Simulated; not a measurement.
# ZnO4Pr2, PBE: a self-consistent calculation at fixed positions

Program: an electronic-structure code (development build), plane waves with its own PAW datasets. The cell is a known structure type with other elements put in, then strained and with its atoms displaced. It was generated, and needn't be a real material.

## Input

Lengths are in Å, energies in eV and positions fractional. Keys for the starting density, mixing and convergence are left out.

```yaml
crystal:
  lattice:
    - [0.024292, 3.933509, -0.032457]
    - [3.924937, 0.024292, -0.00417]
    - [1.980977, 2.028428, -6.10225]
  atoms:
    - { symbol: Zn, position: [0.009579, 0.979184, 0.010457] }
    - { symbol: O, position: [0.45746, 0.028255, 0.004626] }
    - { symbol: O, position: [0.934943, 0.481787, 0.037142] }
    - { symbol: O, position: [0.737824, 0.287326, 0.491783] }
    - { symbol: O, position: [0.295151, 0.751914, 0.475178] }
    - { symbol: Pr, position: [0.355363, 0.411345, 0.265212] }
    - { symbol: Pr, position: [0.610406, 0.66375, 0.715048] }
kpoints:
  mp_grid: { grid: [5, 5, 3], shift: [0.5, 0.0, 0.5] }
magnetization:
  spin_polarized: false
scf:
  occupations: { method: fermi_dirac }
  lower_state_search: "off"
hamiltonian:
  pseudopotentials: { kind: paw }
  xc: pbe
basis:
  ecutwfc: 420
```

## Result

- Free energy: -19464.7356 eV per cell, -2780.6765 eV per atom (its zero depends on the PAW datasets)
- Energy extrapolated to zero smearing: -19464.3821 eV per cell
- Valence electrons: 62
- k-points at the start of the run: 38
- Spin: not polarised

Electrons near each atom are the smooth valence density's integral over a sphere (radii in Å: Zn 1.40, O 0.95, Pr 1.40). The spheres may overlap, only waves up to 11 Å⁻¹ are summed, and the values aren't ionic charges.

| Atom | Electrons |
|---|---|
| Zn 1 | 12.21 |
| O 2 | 5.75 |
| O 3 | 5.72 |
| O 4 | 5.65 |
| O 5 | 5.68 |
| Pr 6 | 10.59 |
| Pr 7 | 10.46 |

Long-wave Fourier components of the smooth valence density, as its integral over the cell times exp(-iG·r), in electrons:

| h k l | d, Å | Re | Im |
|---|---|---|---|
| 0 0 1 | 6.083 | 7.35 | -3.56 |
| 1 0 1 | 3.760 | 1.86 | -2.97 |
| 0 1 1 | 3.737 | 2.29 | 1.70 |
| 0 1 0 | 3.733 | -1.95 | 2.25 |
| 1 0 0 | 3.724 | -2.90 | -0.80 |
| 0 0 2 | 3.042 | 15.1 | -2.88 |
| 1 0 2 | 2.847 | 16.4 | -0.66 |
| 0 1 2 | 2.823 | 15.4 | -0.68 |
| 0 1 -1 | 2.818 | 16.6 | -3.09 |
| 1 0 -1 | 2.800 | 17.6 | 1.33 |
| 1 1 1 | 2.795 | 1.07 | -1.05 |
| 1 -1 0 | 2.761 | 1.06 | -1.41 |
| 1 1 2 | 2.553 | 5.21 | -0.94 |
| 1 1 0 | 2.528 | 7.76 | -3.60 |

This state isn't known to be the ground state.
